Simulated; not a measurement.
# NdBi2O4Br, PBE: a self-consistent calculation at fixed positions

Program: an electronic-structure code (development build), plane waves with its own PAW datasets. The cell is strained, with displaced atoms. It was generated, and needn't be a real material.

## Input

Lengths are in Å, energies in eV and positions fractional. Keys for the starting density, mixing and convergence are left out.

```yaml
crystal:
  lattice:
    - [4.074286, 0.022548, -0.237988]
    - [0.022548, 3.923468, 0.086092]
    - [-0.558628, 0.202082, 9.684951]
  atoms:
    - { symbol: Nd, position: [0.963464, 0.964744, 0.02091] }
    - { symbol: Bi, position: [0.516902, 0.577778, 0.732955] }
    - { symbol: Bi, position: [0.481863, 0.46413, 0.284289] }
    - { symbol: O, position: [0.53016, 0.008523, 0.862437] }
    - { symbol: O, position: [0.963632, 0.584441, 0.824461] }
    - { symbol: O, position: [0.552629, 0.100436, 0.154159] }
    - { symbol: O, position: [0.991449, 0.502626, 0.186347] }
    - { symbol: Br, position: [0.013825, 0.062299, 0.504129] }
kpoints:
  mp_grid: { grid: [5, 5, 2], shift: [0.5, 0.0, 0.0] }
magnetization:
  spin_polarized: false
scf:
  occupations: { method: fermi_dirac }
  lower_state_search: "off"
hamiltonian:
  pseudopotentials: { kind: paw }
  xc: pbe
basis:
  ecutwfc: 420
```

## Result

- Free energy: -37178.4966 eV per cell, -4647.3121 eV per atom (its zero depends on the PAW datasets)
- Energy extrapolated to zero smearing: -37178.1777 eV per cell
- Valence electrons: 75
- k-points at the start of the run: 26
- Spin: not polarised

Electrons near each atom are the smooth valence density's integral over a sphere (radii in Å: Nd 1.40, Bi 1.40, O 0.95, Br 1.40). The spheres may overlap, only waves up to 11 Å⁻¹ are summed, and the values aren't ionic charges.

| Atom | Electrons |
|---|---|
| Nd 1 | 11.55 |
| Bi 2 | 12.90 |
| Bi 3 | 12.88 |
| O 4 | 5.67 |
| O 5 | 5.72 |
| O 6 | 5.71 |
| O 7 | 5.68 |
| Br 8 | 6.05 |

Long-wave Fourier components of the smooth valence density, as its integral over the cell times exp(-iG·r), in electrons:

| h k l | d, Å | Re | Im |
|---|---|---|---|
| 0 0 1 | 9.629 | 13.8 | -1.78 |
| 0 0 2 | 4.814 | -16.3 | 0.25 |
| 1 0 0 | 4.053 | -6.67 | 5.64 |
| 0 1 0 | 3.921 | -6.24 | 2.10 |
| 1 0 -1 | 3.901 | 7.42 | 5.89 |
| 0 1 1 | 3.688 | -1.63 | 3.52 |
| 1 0 1 | 3.590 | 3.41 | 3.25 |
| 0 1 -1 | 3.577 | 19.1 | 1.48 |
| 1 0 -2 | 3.295 | 21.7 | 3.66 |
| 0 0 3 | 3.210 | -6.64 | -1.50 |
| 0 1 2 | 3.107 | 24.7 | -4.73 |
| 0 1 -2 | 2.977 | 28.0 | 0.18 |
| 1 0 2 | 2.937 | 20.2 | -3.62 |
| 1 1 0 | 2.839 | 5.65 | 5.64 |

This state isn't known to be the ground state.
